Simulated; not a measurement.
# Ru3NiSi4Gd4, PBE: a self-consistent calculation at fixed positions

Program: an electronic-structure code (development build), plane waves with its own PAW datasets. The cell is a crystal's, with a point defect. It was generated, and needn't be a real material.

## Input

Lengths are in Å, energies in eV and positions fractional. Keys for the starting density, mixing and convergence are left out.

```yaml
crystal:
  lattice:
    - [8.397813, -0.12045, 0.069536]
    - [-0.060225, 4.295406, 0.054887]
    - [0.054872, 0.086626, 6.648252]
  atoms:
    - { symbol: Ru, position: [0.397179, 0.302598, 0.009207], spin: 2.0 }
    - { symbol: Ru, position: [0.877166, 0.232077, 0.032556], spin: 2.0 }
    - { symbol: Ni, position: [0.134181, 0.707904, 0.033694], spin: 2.0 }
    - { symbol: Ru, position: [0.629785, 0.780256, 0.982992], spin: 2.0 }
    - { symbol: Si, position: [0.109668, 0.29019, 0.2008] }
    - { symbol: Si, position: [0.638057, 0.207788, 0.143824] }
    - { symbol: Si, position: [0.374755, 0.738071, 0.812265] }
    - { symbol: Si, position: [0.883286, 0.768497, 0.842338] }
    - { symbol: Gd, position: [0.122334, 0.238178, 0.686995], spin: 7.0 }
    - { symbol: Gd, position: [0.635734, 0.252182, 0.705773], spin: 7.0 }
    - { symbol: Gd, position: [0.362172, 0.751434, 0.30129], spin: 7.0 }
    - { symbol: Gd, position: [0.875095, 0.739624, 0.281081], spin: 7.0 }
kpoints:
  mp_grid: { grid: [2, 4, 3], shift: [0.0, 0.0, 0.0] }
magnetization:
  spin_polarized: true
scf:
  occupations: { method: fermi_dirac, width: 0.0483 }
hamiltonian:
  pseudopotentials: { kind: paw }
  xc: pbe
basis:
  ecutwfc: 420
```

## Result

- Free energy: -63353.4719 eV per cell, -5279.4560 eV per atom (its zero depends on the PAW datasets)
- Energy extrapolated to zero smearing: -63353.4366 eV per cell
- Valence electrons: 154
- k-points at the start of the run: 14
- Spin: collinear
- Total spin moment of the cell: about 28.9 μB

Electrons near each atom are the smooth valence density's integral over a sphere (radii in Å: Ru 1.40, Ni 1.38, Si 1.40, Gd 1.40). The spheres may overlap, only waves up to 11 Å⁻¹ are summed, and the values aren't ionic charges. The spin moments are the program's own, from other spheres that don't overlap.

| Atom | Electrons | Spin moment, μB |
|---|---|---|
| Ru 1 | 15.51 | 0.00 |
| Ru 2 | 15.83 | 0.00 |
| Ni 3 | 18.02 | 0.07 |
| Ru 4 | 15.75 | -0.01 |
| Si 5 | 3.87 | -0.01 |
| Si 6 | 4.52 | -0.01 |
| Si 7 | 3.66 | -0.01 |
| Si 8 | 3.74 | -0.01 |
| Gd 9 | 15.69 | 7.00 |
| Gd 10 | 15.86 | 6.92 |
| Gd 11 | 15.81 | 6.93 |
| Gd 12 | 15.97 | 6.91 |

Long-wave Fourier components of the smooth valence density, as its integral over the cell times exp(-iG·r), in electrons:

| h k l | d, Å | Re | Im |
|---|---|---|---|
| 1 0 0 | 8.394 | 2.61 | -0.28 |
| 0 0 1 | 6.646 | 46.7 | -6.44 |
| 1 0 1 | 5.254 | -3.99 | -3.65 |
| 1 0 -1 | 5.168 | 3.20 | 8.45 |
| 0 1 0 | 4.293 | -4.15 | 3.34 |
| 2 0 0 | 4.197 | -1.93 | -3.49 |
| 1 -1 0 | 3.867 | -6.22 | 5.20 |
| 1 1 0 | 3.779 | 5.25 | 9.50 |
| 0 1 1 | 3.650 | 34.9 | 7.61 |
| 2 0 1 | 3.576 | 42.4 | -1.19 |
| 0 1 -1 | 3.564 | -42.6 | 2.70 |
| 2 0 -1 | 3.522 | -38.3 | -2.69 |
| 1 -1 -1 | 3.366 | -2.51 | -2.22 |
| 1 1 1 | 3.329 | 6.66 | 11.2 |

This state isn't known to be the ground state.
